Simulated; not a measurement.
# EuF2, B3LYP: a self-consistent calculation at fixed positions

Program: an electronic-structure code (development build), plane waves with its own PAW datasets. The cell matches entry 9009013 of the Crystallography Open Database, at 1.021 times its volume per atom.

## Input

Lengths are in Å, energies in eV and positions fractional. Keys for the starting density, mixing and convergence are left out.

```yaml
crystal:
  lattice:
    - [0.0, 2.91786515, 2.91786515]
    - [2.91786515, 0.0, 2.91786515]
    - [2.91786515, 2.91786515, 0.0]
  atoms:
    - { symbol: Eu, position: [0.0, 0.0, 0.0], spin: 7.0 }
    - { symbol: F, position: [0.25, 0.25, 0.25] }
    - { symbol: F, position: [0.75, 0.75, 0.75] }
kpoints:
  mp_grid: { grid: [5, 5, 5], shift: [0, 0, 0] }
magnetization:
  spin_polarized: true
scf:
  occupations: { method: fermi_dirac, width: 0.0244 }
hamiltonian:
  pseudopotentials: { kind: paw }
  xc: b3lyp
basis:
  ecutwfc: 420
```

## Result

- Free energy: -10408.6592 eV per cell, -3469.5531 eV per atom (its zero depends on the PAW datasets)
- Energy extrapolated to zero smearing: -10408.6592 eV per cell
- Valence electrons: 31
- k-points at the start of the run: 10
- Spin: collinear
- Total spin moment of the cell: about 7.0 μB

Electrons near each atom are the smooth valence density's integral over a sphere (radii in Å: Eu 1.40, F 0.96). The spheres may overlap, only waves up to 11 Å⁻¹ are summed, and the values aren't ionic charges. The spin moments are the program's own, from other spheres that don't overlap.

| Atom | Electrons | Spin moment, μB |
|---|---|---|
| Eu 1 | 14.85 | 6.80 |
| F 2 | 6.76 | 0.00 |
| F 3 | 6.76 | 0.00 |

Long-wave Fourier components of the smooth valence density, as its integral over the cell times exp(-iG·r), in electrons:

| h k l | d, Å | Re | Im |
|---|---|---|---|
| 0 1 0 | 3.369 | 10.9 | 0.00 |
| 1 0 0 | 3.369 | 10.9 | 0.00 |
| 0 0 1 | 3.369 | 10.9 | 0.00 |
| 1 1 1 | 3.369 | 10.9 | 0.00 |
| 0 1 1 | 2.918 | -1.35 | 0.00 |
| 1 0 1 | 2.918 | -1.35 | 0.00 |
| 1 1 0 | 2.918 | -1.35 | 0.00 |
| 0 1 -1 | 2.063 | 14.8 | 0.00 |
| 1 0 -1 | 2.063 | 14.8 | 0.00 |
| 1 1 2 | 2.063 | 14.8 | 0.00 |
| 1 2 1 | 2.063 | 14.8 | 0.00 |
| 1 -1 0 | 2.063 | 14.8 | 0.00 |
| 2 1 1 | 2.063 | 14.8 | 0.00 |
| 0 1 2 | 1.760 | 4.85 | 0.00 |

This state isn't known to be the ground state.
